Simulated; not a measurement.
# Mo4F12, PBE: a self-consistent calculation at fixed positions

Program: an electronic-structure code (development build), plane waves with its own PAW datasets. The cell is disordered. It was generated, and needn't be a real material.

## Input

Lengths are in Å, energies in eV and positions fractional. Keys for the starting density, mixing and convergence are left out.

```yaml
crystal:
  lattice:
    - [6.286851, 1.290974, 0.415724]
    - [-1.007293, 6.362626, -0.170437]
    - [-0.701427, 0.883658, 6.28575]
  atoms:
    - { symbol: Mo, position: [0.316408, 0.922033, 0.271235] }
    - { symbol: Mo, position: [0.589605, 0.564606, 0.995824] }
    - { symbol: Mo, position: [0.092607, 0.669874, 0.760601] }
    - { symbol: Mo, position: [0.437961, 0.367027, 0.503955] }
    - { symbol: F, position: [0.671872, 0.700561, 0.578754] }
    - { symbol: F, position: [0.094438, 0.578555, 0.195562] }
    - { symbol: F, position: [0.083239, 0.126849, 0.57517] }
    - { symbol: F, position: [0.963267, 0.151355, 0.019421] }
    - { symbol: F, position: [0.252462, 0.245707, 0.943166] }
    - { symbol: F, position: [0.841175, 0.539393, 0.379614] }
    - { symbol: F, position: [0.818892, 0.356745, 0.716487] }
    - { symbol: F, position: [0.838521, 0.026446, 0.750743] }
    - { symbol: F, position: [0.912582, 0.842187, 0.38023] }
    - { symbol: F, position: [0.619893, 0.150722, 0.926242] }
    - { symbol: F, position: [0.881994, 0.850053, 0.066609] }
    - { symbol: F, position: [0.675336, 0.010036, 0.480567] }
kpoints:
  mp_grid: { grid: [3, 3, 3], shift: [0.5, 0.5, 0.0] }
magnetization:
  spin_polarized: false
scf:
  occupations: { method: fermi_dirac }
  lower_state_search: "off"
hamiltonian:
  pseudopotentials: { kind: paw }
  xc: pbe
basis:
  ecutwfc: 420
```

## Result

- Free energy: -29479.8077 eV per cell, -1842.4880 eV per atom (its zero depends on the PAW datasets)
- Energy extrapolated to zero smearing: -29479.3552 eV per cell
- Valence electrons: 140
- k-points at the start of the run: 14
- Spin: not polarised

Electrons near each atom are the smooth valence density's integral over a sphere (radii in Å: Mo 1.40, F 0.96). The spheres may overlap, only waves up to 11 Å⁻¹ are summed, and the values aren't ionic charges.

| Atom | Electrons |
|---|---|
| Mo 1 | 11.69 |
| Mo 2 | 11.71 |
| Mo 3 | 11.68 |
| Mo 4 | 11.71 |
| F 5 | 6.52 |
| F 6 | 6.50 |
| F 7 | 6.48 |
| F 8 | 6.42 |
| F 9 | 6.49 |
| F 10 | 6.46 |
| F 11 | 6.49 |
| F 12 | 6.42 |
| F 13 | 6.47 |
| F 14 | 6.48 |
| F 15 | 6.48 |
| F 16 | 6.47 |

Long-wave Fourier components of the smooth valence density, as the integral over the cell of the density times exp(-iG·r), in electrons:

| h k l | d, Å | Re | Im |
|---|---|---|---|
| 1 0 0 | 6.424 | 11.3 | 13.9 |
| 0 1 0 | 6.385 | 0.79 | 4.73 |
| 0 0 1 | 6.332 | -3.15 | 5.55 |
| 0 1 1 | 4.816 | 13.2 | -8.01 |
| 1 1 0 | 4.636 | 3.88 | 11.2 |
| 1 0 -1 | 4.559 | 13.7 | -6.54 |
| 1 0 1 | 4.461 | -6.91 | 0.80 |
| 1 -1 0 | 4.428 | 13.5 | -8.81 |
| 0 1 -1 | 4.232 | -15.1 | 0.98 |
| 1 1 1 | 3.888 | 0.60 | 6.75 |
| 1 -1 -1 | 3.820 | 8.70 | 3.14 |
| 1 1 -1 | 3.610 | 12.9 | -11.1 |
| 1 -1 1 | 3.463 | -11.2 | 6.82 |
| 2 0 0 | 3.212 | -0.11 | -0.03 |

This state isn't known to be the ground state.
